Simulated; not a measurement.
# Ho4Au4Ge4, PBEsol: a self-consistent calculation at fixed positions

Program: an electronic-structure code (development build), plane waves with its own PAW datasets. The cell is strained, with displaced atoms. It was generated, and needn't be a real material.

## Input

Lengths are in Å, energies in eV and positions fractional. Keys for the starting density, mixing and convergence are left out.

```yaml
crystal:
  lattice:
    - [6.613561, 3.823917, -0.017067]
    - [-2.2038, 3.82267, 0.003432]
    - [-0.016844, -0.003211, 7.268594]
  atoms:
    - { symbol: Ho, position: [0.004826, 0.991603, 0.949143] }
    - { symbol: Ho, position: [0.501002, 0.498053, 0.960752] }
    - { symbol: Ho, position: [0.001447, 0.985214, 0.460522] }
    - { symbol: Ho, position: [0.503364, 0.494571, 0.461539] }
    - { symbol: Au, position: [0.165585, 0.493311, 0.245439] }
    - { symbol: Au, position: [0.680286, 0.998591, 0.250314] }
    - { symbol: Au, position: [0.320391, 0.98542, 0.745046] }
    - { symbol: Au, position: [0.825894, 0.484664, 0.76897] }
    - { symbol: Ge, position: [0.170027, 0.525944, 0.679572] }
    - { symbol: Ge, position: [0.684902, 0.008545, 0.666469] }
    - { symbol: Ge, position: [0.32785, 0.993379, 0.189916] }
    - { symbol: Ge, position: [0.843359, 0.48103, 0.166182] }
kpoints:
  mp_grid: { grid: [3, 4, 3], shift: [0.5, 0.0, 0.0] }
magnetization:
  spin_polarized: false
scf:
  occupations: { method: fermi_dirac }
  lower_state_search: "off"
hamiltonian:
  pseudopotentials: { kind: paw }
  xc: pbesol
basis:
  ecutwfc: 420
```

## Result

- Free energy: -113874.9045 eV per cell, -9489.5754 eV per atom (its zero depends on the PAW datasets)
- Energy extrapolated to zero smearing: -113873.5224 eV per cell
- Valence electrons: 216
- k-points at the start of the run: 19
- Spin: not polarised

Electrons near each atom are the smooth valence density's integral over a sphere (radii in Å: Ho 1.40, Au 1.40, Ge 1.40). The spheres may overlap, only waves up to 11 Å⁻¹ are summed, and the values aren't ionic charges.

| Atom | Electrons |
|---|---|
| Ho 1 | 19.06 |
| Ho 2 | 18.98 |
| Ho 3 | 19.03 |
| Ho 4 | 18.98 |
| Au 5 | 18.08 |
| Au 6 | 18.03 |
| Au 7 | 18.03 |
| Au 8 | 18.08 |
| Ge 9 | 13.17 |
| Ge 10 | 13.10 |
| Ge 11 | 13.07 |
| Ge 12 | 13.13 |

Long-wave Fourier components of the smooth valence density, as its integral over the cell times exp(-iG·r), in electrons:

| h k l | d, Å | Re | Im |
|---|---|---|---|
| 1 0 0 | 7.639 | 4.17 | 0.14 |
| 0 0 1 | 7.269 | 0.83 | 0.96 |
| 1 0 -1 | 5.278 | 2.22 | 0.34 |
| 1 0 1 | 5.254 | 2.17 | 2.09 |
| 0 1 0 | 4.412 | 0.20 | 1.46 |
| 1 1 0 | 3.823 | 21.8 | 1.17 |
| 2 0 0 | 3.820 | 6.08 | -0.89 |
| 1 -1 0 | 3.819 | 11.0 | -2.13 |
| 0 1 1 | 3.774 | -7.19 | -1.45 |
| 0 1 -1 | 3.769 | -2.84 | -1.46 |
| 0 0 2 | 3.634 | -26.1 | -1.82 |
| 2 0 -1 | 3.388 | 11.5 | 18.2 |
| 1 -1 -1 | 3.386 | -15.8 | -15.1 |
| 1 1 -1 | 3.385 | -14.5 | -25.3 |

This state isn't known to be the ground state.
